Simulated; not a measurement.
# Ba4Nb4O12, r2SCAN: a self-consistent calculation at fixed positions

Program: an electronic-structure code (development build), plane waves with its own PAW datasets. The cell is disordered. It was generated, and needn't be a real material.

## Input

Lengths are in Å, energies in eV and positions fractional. Keys for the starting density, mixing and convergence are left out.

```yaml
crystal:
  lattice:
    - [7.377106, 1.002613, 0.032186]
    - [0.16617, 6.758853, 0.246752]
    - [-0.415524, 0.009282, 6.542136]
  atoms:
    - { symbol: Ba, position: [0.8607, 0.439766, 0.984963] }
    - { symbol: Ba, position: [0.851509, 0.894889, 0.233865] }
    - { symbol: Ba, position: [0.392709, 0.699264, 0.178385] }
    - { symbol: Ba, position: [0.656364, 0.284269, 0.531703] }
    - { symbol: Nb, position: [0.061199, 0.739132, 0.704781] }
    - { symbol: Nb, position: [0.526531, 0.188647, 0.978655] }
    - { symbol: Nb, position: [0.272104, 0.264805, 0.292488] }
    - { symbol: Nb, position: [0.089436, 0.164011, 0.65356] }
    - { symbol: O, position: [0.049806, 0.067268, 0.985689] }
    - { symbol: O, position: [0.089149, 0.569341, 0.247999] }
    - { symbol: O, position: [0.806201, 0.599392, 0.614067] }
    - { symbol: O, position: [0.756196, 0.892517, 0.614705] }
    - { symbol: O, position: [0.631959, 0.744919, 0.474598] }
    - { symbol: O, position: [0.302024, 0.883769, 0.591802] }
    - { symbol: O, position: [0.94017, 0.516077, 0.422359] }
    - { symbol: O, position: [0.971913, 0.227133, 0.320787] }
    - { symbol: O, position: [0.494407, 0.942903, 0.748789] }
    - { symbol: O, position: [0.834543, 0.989138, 0.835759] }
    - { symbol: O, position: [0.635149, 0.798417, 0.935155] }
    - { symbol: O, position: [0.173572, 0.966106, 0.369788] }
kpoints:
  mp_grid: { grid: [3, 3, 3], shift: [0.0, 0.0, 0.0] }
magnetization:
  spin_polarized: false
scf:
  occupations: { method: fermi_dirac }
  lower_state_search: "off"
hamiltonian:
  pseudopotentials: { kind: paw }
  xc: r2scan
basis:
  ecutwfc: 500
```

## Result

- Free energy: -48908.0240 eV per cell, -2445.4012 eV per atom (its zero depends on the PAW datasets)
- Energy extrapolated to zero smearing: -48907.7987 eV per cell
- Valence electrons: 164
- k-points at the start of the run: 14
- Spin: not polarised

Electrons near each atom are the smooth valence density's integral over a sphere (radii in Å: Ba 1.40, Nb 1.40, O 0.95). The spheres may overlap, only waves up to 11 Å⁻¹ are summed, and the values aren't ionic charges.

| Atom | Electrons |
|---|---|
| Ba 1 | 7.50 |
| Ba 2 | 7.53 |
| Ba 3 | 7.43 |
| Ba 4 | 7.48 |
| Nb 5 | 10.98 |
| Nb 6 | 11.09 |
| Nb 7 | 11.10 |
| Nb 8 | 11.02 |
| O 9 | 5.51 |
| O 10 | 5.62 |
| O 11 | 5.57 |
| O 12 | 5.54 |
| O 13 | 5.51 |
| O 14 | 5.48 |
| O 15 | 5.49 |
| O 16 | 5.63 |
| O 17 | 5.40 |
| O 18 | 5.51 |
| O 19 | 5.52 |
| O 20 | 5.56 |

Long-wave Fourier components of the smooth valence density, as the integral over the cell of the density times exp(-iG·r), in electrons:

| h k l | d, Å | Re | Im |
|---|---|---|---|
| 1 0 0 | 7.335 | 20.4 | 6.80 |
| 0 1 0 | 6.672 | 20.3 | 2.04 |
| 0 0 1 | 6.537 | -13.2 | 3.23 |
| 1 1 0 | 5.388 | -15.6 | -5.86 |
| 1 0 -1 | 5.046 | 2.72 | 5.19 |
| 0 1 1 | 4.781 | -7.71 | 9.17 |
| 1 0 1 | 4.730 | -27.0 | 3.74 |
| 1 -1 0 | 4.581 | 4.87 | -3.23 |
| 0 1 -1 | 4.565 | 14.0 | -23.2 |
| 1 1 -1 | 4.179 | 4.63 | 11.4 |
| 1 1 1 | 4.137 | 4.06 | 13.8 |
| 1 -1 -1 | 3.886 | -10.3 | 10.4 |
| 2 0 0 | 3.667 | 7.07 | -8.83 |
| 1 -1 1 | 3.630 | 4.38 | 0.96 |

This state isn't known to be the ground state.
